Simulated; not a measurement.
# Ba3MgTa2O9, r2SCAN: a self-consistent calculation at fixed positions

Program: an electronic-structure code (development build), plane waves with its own PAW datasets. The cell is a known structure type with other elements put in, then strained and with its atoms displaced. It was generated, and needn't be a real material.

## Input

Lengths are in Å, energies in eV and positions fractional. Keys for the starting density, mixing and convergence are left out.

```yaml
crystal:
  lattice:
    - [6.320788, -0.144916, -0.13058]
    - [-3.285895, 4.997321, 0.074003]
    - [-0.160248, 0.012347, 7.115664]
  atoms:
    - { symbol: Ba, position: [0.325761, 0.664595, 0.670379] }
    - { symbol: Ba, position: [0.670736, 0.336698, 0.333866] }
    - { symbol: Ba, position: [0.988819, 0.991997, 0.997964] }
    - { symbol: Mg, position: [0.995573, 0.993941, 0.498445] }
    - { symbol: Ta, position: [0.340582, 0.667961, 0.172684] }
    - { symbol: Ta, position: [0.668791, 0.336992, 0.816489] }
    - { symbol: O, position: [0.501567, 0.009653, 0.997171] }
    - { symbol: O, position: [0.005704, 0.506581, 0.999877] }
    - { symbol: O, position: [0.499915, 0.499018, 0.000806] }
    - { symbol: O, position: [0.166279, 0.339712, 0.320477] }
    - { symbol: O, position: [0.66435, 0.837466, 0.326448] }
    - { symbol: O, position: [0.164147, 0.829852, 0.33049] }
    - { symbol: O, position: [0.339757, 0.171254, 0.676235] }
    - { symbol: O, position: [0.826012, 0.666745, 0.673523] }
    - { symbol: O, position: [0.829961, 0.173739, 0.681581] }
kpoints:
  mp_grid: { grid: [4, 4, 3], shift: [0.5, 0.0, 0.5] }
magnetization:
  spin_polarized: false
scf:
  occupations: { method: fermi_dirac }
  lower_state_search: "off"
hamiltonian:
  pseudopotentials: { kind: paw }
  xc: r2scan
basis:
  ecutwfc: 500
```

## Result

- Free energy: -44850.0097 eV per cell, -2990.0006 eV per atom (its zero depends on the PAW datasets)
- Energy extrapolated to zero smearing: -44850.0097 eV per cell
- Valence electrons: 120
- k-points at the start of the run: 24
- Spin: not polarised

Electrons near each atom are the smooth valence density's integral over a sphere (radii in Å: Ba 1.40, Mg 1.40, Ta 1.40, O 0.95). The spheres may overlap, only waves up to 11 Å⁻¹ are summed, and the values aren't ionic charges.

| Atom | Electrons |
|---|---|
| Ba 1 | 7.35 |
| Ba 2 | 7.35 |
| Ba 3 | 7.36 |
| Mg 4 | 9.35 |
| Ta 5 | 11.41 |
| Ta 6 | 11.56 |
| O 7 | 5.76 |
| O 8 | 5.73 |
| O 9 | 5.68 |
| O 10 | 5.75 |
| O 11 | 5.73 |
| O 12 | 5.65 |
| O 13 | 5.73 |
| O 14 | 5.78 |
| O 15 | 5.69 |

Long-wave Fourier components of the smooth valence density, as its integral over the cell times exp(-iG·r), in electrons:

| h k l | d, Å | Re | Im |
|---|---|---|---|
| 0 0 1 | 7.111 | 2.37 | 0.63 |
| 1 -1 0 | 5.433 | -1.75 | -0.16 |
| 1 0 0 | 5.199 | -1.56 | 1.06 |
| 0 1 0 | 4.921 | -1.88 | 0.60 |
| 1 -1 -1 | 4.399 | -24.7 | 1.40 |
| 1 0 -1 | 4.268 | 2.12 | -0.22 |
| 1 -1 1 | 4.240 | 3.20 | 0.40 |
| 1 0 1 | 4.130 | -24.6 | -0.65 |
| 0 1 1 | 4.050 | 2.36 | -0.34 |
| 0 1 -1 | 4.043 | -24.6 | 0.15 |
| 0 0 2 | 3.555 | -4.84 | 0.26 |
| 2 -1 0 | 3.155 | 17.6 | 0.60 |
| 1 -1 -2 | 3.028 | 1.94 | -0.19 |
| 1 0 -2 | 2.983 | 16.2 | -1.49 |

This state isn't known to be the ground state.
